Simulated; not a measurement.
# TmS2Na, r2SCAN: a self-consistent calculation at fixed positions

Program: an electronic-structure code (development build), plane waves with its own PAW datasets. The cell is strained, with displaced atoms. It was generated, and needn't be a real material.

## Input

Lengths are in Å, energies in eV and positions fractional. Keys for the starting density, mixing and convergence are left out.

```yaml
crystal:
  lattice:
    - [4.020413, -0.023509, 0.010436]
    - [-2.030566, 3.499994, 0.021856]
    - [-1.999432, 1.227101, 6.742789]
  atoms:
    - { symbol: Tm, position: [0.005945, 0.002112, 0.993322] }
    - { symbol: S, position: [0.264966, 0.761251, 0.777557] }
    - { symbol: S, position: [0.760126, 0.250946, 0.226918] }
    - { symbol: Na, position: [0.499413, 0.502941, 0.492973] }
kpoints:
  mp_grid: { grid: [5, 5, 3], shift: [0.5, 0.0, 0.0] }
magnetization:
  spin_polarized: false
scf:
  occupations: { method: fermi_dirac }
  lower_state_search: standard
hamiltonian:
  pseudopotentials: { kind: paw }
  xc: r2scan
basis:
  ecutwfc: 500
```

## Result

- Free energy: -16229.7037 eV per cell, -4057.4259 eV per atom (its zero depends on the PAW datasets)
- Energy extrapolated to zero smearing: -16229.5419 eV per cell
- Valence electrons: 44
- k-points at the start of the run: 38
- Spin: not polarised

Electrons near each atom are the smooth valence density's integral over a sphere (radii in Å: Tm 1.40, S 1.32, Na 1.40). The spheres may overlap, only waves up to 11 Å⁻¹ are summed, and the values aren't ionic charges.

| Atom | Electrons |
|---|---|
| Tm 1 | 20.73 |
| S 2 | 5.37 |
| S 3 | 5.33 |
| Na 4 | 8.21 |

Long-wave Fourier components of the smooth valence density, as its integral over the cell times exp(-iG·r), in electrons:

| h k l | d, Å | Re | Im |
|---|---|---|---|
| 0 0 1 | 6.738 | 14.2 | 0.47 |
| 1 -1 -1 | 3.451 | 8.62 | -0.92 |
| 0 1 0 | 3.428 | 10.0 | -0.09 |
| 1 0 0 | 3.423 | 9.69 | -0.65 |
| 0 0 2 | 3.369 | 17.5 | 2.20 |
| 0 1 1 | 3.313 | 17.3 | 0.99 |
| 1 -1 0 | 3.305 | 17.2 | 0.01 |
| 1 0 -1 | 3.266 | 17.2 | -1.18 |
| 1 -1 -2 | 2.882 | 26.5 | -2.14 |
| 1 0 1 | 2.875 | 26.7 | -0.07 |
| 0 1 -1 | 2.850 | 26.5 | -1.37 |
| 0 1 2 | 2.662 | 6.78 | 0.69 |
| 1 -1 1 | 2.642 | 7.62 | -0.13 |
| 1 0 -2 | 2.615 | 6.84 | -1.15 |

This state isn't known to be the ground state.
